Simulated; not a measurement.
# La4CuLiO8, a composed functional: a self-consistent calculation at fixed positions

Program: an electronic-structure code (development build), plane waves with its own PAW datasets. The cell is a slab in vacuum. It was generated, and needn't be a real material.

## Input

Lengths are in Å, energies in eV and positions fractional. Keys for the starting density, mixing and convergence are left out.

```yaml
crystal:
  lattice:
    - [7.154696, 0.0, 0.0]
    - [-2.049495, -4.792148, 0.0]
    - [0.0, 0.0, 20.93699878]
  atoms:
    - { symbol: La, position: [0.726184, 0.353885, 0.59186418], spin: 0.6 }
    - { symbol: La, position: [0.261002, 0.678388, 0.59004561], spin: 0.6 }
    - { symbol: La, position: [0.743074, 0.896619, 0.45884317], spin: 0.6 }
    - { symbol: La, position: [0.278404, 0.188775, 0.47232887], spin: 0.6 }
    - { symbol: Cu, position: [0.000977, 0.02156, 0.58858485], spin: 1.0 }
    - { symbol: Li, position: [0.030118, 0.519967, 0.46045144], spin: 0.6 }
    - { symbol: O, position: [0.986668, 0.758787, 0.52963949], spin: 0.6 }
    - { symbol: O, position: [0.984378, 0.263601, 0.40597987], spin: 0.6 }
    - { symbol: O, position: [0.000445, 0.251304, 0.52889663], spin: 0.6 }
    - { symbol: O, position: [0.017092, 0.792886, 0.40692319], spin: 0.6 }
    - { symbol: O, position: [0.348759, 0.214179, 0.59118259], spin: 0.6 }
    - { symbol: O, position: [0.625142, 0.837195, 0.59402013], spin: 0.6 }
    - { symbol: O, position: [0.368001, 0.71913, 0.47321848], spin: 0.6 }
    - { symbol: O, position: [0.629463, 0.325141, 0.46560077], spin: 0.6 }
kpoints:
  mp_grid: { grid: [3, 4, 1], shift: [0.5, 0.5, 0.0] }
magnetization:
  spin_polarized: true
scf:
  occupations: { method: fermi_dirac }
  lower_state_search: "off"
hamiltonian:
  pseudopotentials: { kind: paw }
  xc: { exchange: pbe, correlation: pbe }
efield:
  axis: 3
  dipole_correction: true
basis:
  ecutwfc: 420
```

## Result

- Free energy: -36378.5727 eV per cell, -2598.4695 eV per atom (its zero depends on the PAW datasets)
- Valence electrons: 114
- Spin: collinear
- Total spin moment of the cell: about 1.9 μB

Electrons near each atom are the smooth valence density's integral over a sphere (radii in Å: La 1.40, Cu 1.40, Li 1.40, O 0.95). The spheres may overlap, only waves up to 11 Å⁻¹ are summed, and the values aren't ionic charges. The spin moments are the program's own, from other spheres that don't overlap.

| Atom | Electrons | Spin moment, μB |
|---|---|---|
| La 1 | 8.18 | 0.00 |
| La 2 | 8.24 | 0.00 |
| La 3 | 8.24 | 0.00 |
| La 4 | 8.26 | 0.00 |
| Cu 5 | 19.52 | 0.04 |
| Li 6 | 4.62 | 0.01 |
| O 7 | 5.70 | 0.04 |
| O 8 | 5.49 | 0.56 |
| O 9 | 5.78 | 0.03 |
| O 10 | 5.40 | 0.74 |
| O 11 | 5.57 | 0.01 |
| O 12 | 5.55 | 0.01 |
| O 13 | 5.57 | 0.07 |
| O 14 | 5.55 | 0.10 |

Long-wave Fourier components of the smooth valence density, as the integral over the cell of the density times exp(-iG·r), in electrons:

| h k l | d, Å | Re | Im |
|---|---|---|---|
| 0 0 1 | 20.937 | -101 | 15.9 |
| 0 0 2 | 10.469 | 68.2 | -24.7 |
| 0 0 3 | 6.979 | -27.0 | 22.9 |
| 1 0 0 | 6.578 | 24.3 | -0.84 |
| 1 0 1 | 6.276 | -20.0 | 2.06 |
| 1 0 -1 | 6.276 | -21.9 | -0.13 |
| 1 0 2 | 5.570 | 10.5 | -4.47 |
| 1 0 -2 | 5.570 | 13.9 | 1.92 |
| 0 0 4 | 5.234 | -8.53 | -11.8 |
| 1 -1 0 | 4.897 | 13.9 | 3.37 |
| 0 1 0 | 4.792 | 17.1 | -3.87 |
| 1 0 3 | 4.787 | 1.16 | 8.27 |
| 1 0 -3 | 4.787 | -3.16 | -5.02 |
| 1 -1 1 | 4.768 | -12.7 | 2.66 |

This state isn't known to be the ground state.
